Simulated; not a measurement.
# Cs2Hg2F6, a composed functional: a self-consistent calculation at fixed positions

Program: an electronic-structure code (development build), plane waves with its own PAW datasets. The cell is a known structure type with other elements put in, at an estimated volume, with no exact symmetry. It was generated, and needn't be a real material.

## Input

Lengths are in Å, energies in eV and positions fractional. Keys for the starting density, mixing and convergence are left out.

```yaml
crystal:
  lattice:
    - [9.2322179, -0.00484389, 0.02361923]
    - [-0.00242195, 4.57055536, 0.00189361]
    - [0.01180912, 0.00189361, 4.54954385]
  atoms:
    - { symbol: Cs, position: [0.993809, 0.00026, 0.965464] }
    - { symbol: Cs, position: [0.49815, 0.014962, 0.973597] }
    - { symbol: Hg, position: [0.245446, 0.478607, 0.492135] }
    - { symbol: Hg, position: [0.744176, 0.51753, 0.492416] }
    - { symbol: F, position: [0.004571, 0.515137, 0.486965] }
    - { symbol: F, position: [0.508293, 0.507431, 0.499407] }
    - { symbol: F, position: [0.253433, 0.030543, 0.518216] }
    - { symbol: F, position: [0.749411, 0.99578, 0.504099] }
    - { symbol: F, position: [0.239496, 0.504416, 0.997076] }
    - { symbol: F, position: [0.752062, 0.512689, 0.98758] }
kpoints:
  mp_grid: { grid: [2, 4, 4], shift: [0.5, 0.5, 0.0] }
magnetization:
  spin_polarized: false
scf:
  occupations: { method: gaussian, width: 0.0429 }
  lower_state_search: "off"
hamiltonian:
  pseudopotentials: { kind: paw }
  xc: { exchange: { pbe: 0.53, rpw86: 0.47 }, correlation: vwn5 }
basis:
  ecutwfc: 420
```

## Result

- Free energy: -44344.4025 eV per cell, -4434.4402 eV per atom (its zero depends on the PAW datasets)
- Energy extrapolated to zero smearing: -44344.4025 eV per cell
- Valence electrons: 100
- k-points at the start of the run: 16
- Spin: not polarised

Electrons near each atom are the smooth valence density's integral over a sphere (radii in Å: Cs 1.40, Hg 1.40, F 0.96). The spheres may overlap, only waves up to 11 Å⁻¹ are summed, and the values aren't ionic charges.

| Atom | Electrons |
|---|---|
| Cs 1 | 6.70 |
| Cs 2 | 6.70 |
| Hg 3 | 18.47 |
| Hg 4 | 18.43 |
| F 5 | 6.68 |
| F 6 | 6.69 |
| F 7 | 6.71 |
| F 8 | 6.69 |
| F 9 | 6.69 |
| F 10 | 6.69 |

Long-wave Fourier components of the smooth valence density, as the integral over the cell of the density times exp(-iG·r), in electrons:

| h k l | d, Å | Re | Im |
|---|---|---|---|
| 1 0 0 | 9.232 | 0.24 | 0.40 |
| 2 0 0 | 4.616 | -33.8 | -3.00 |
| 0 1 0 | 4.571 | -33.7 | -0.34 |
| 0 0 1 | 4.550 | -33.9 | 1.46 |
| 1 -1 0 | 4.098 | 4.85 | -0.60 |
| 1 1 0 | 4.094 | -5.84 | 0.74 |
| 1 0 1 | 4.089 | 0.86 | -0.32 |
| 1 0 -1 | 4.073 | 0.63 | 0.17 |
| 2 -1 0 | 3.250 | 21.6 | 2.66 |
| 2 0 1 | 3.249 | 21.6 | 2.92 |
| 2 1 0 | 3.246 | 21.9 | 4.90 |
| 2 0 -1 | 3.232 | 21.9 | 1.41 |
| 0 1 1 | 3.226 | 21.7 | 4.03 |
| 0 1 -1 | 3.223 | 21.4 | -2.58 |

This state isn't known to be the ground state.
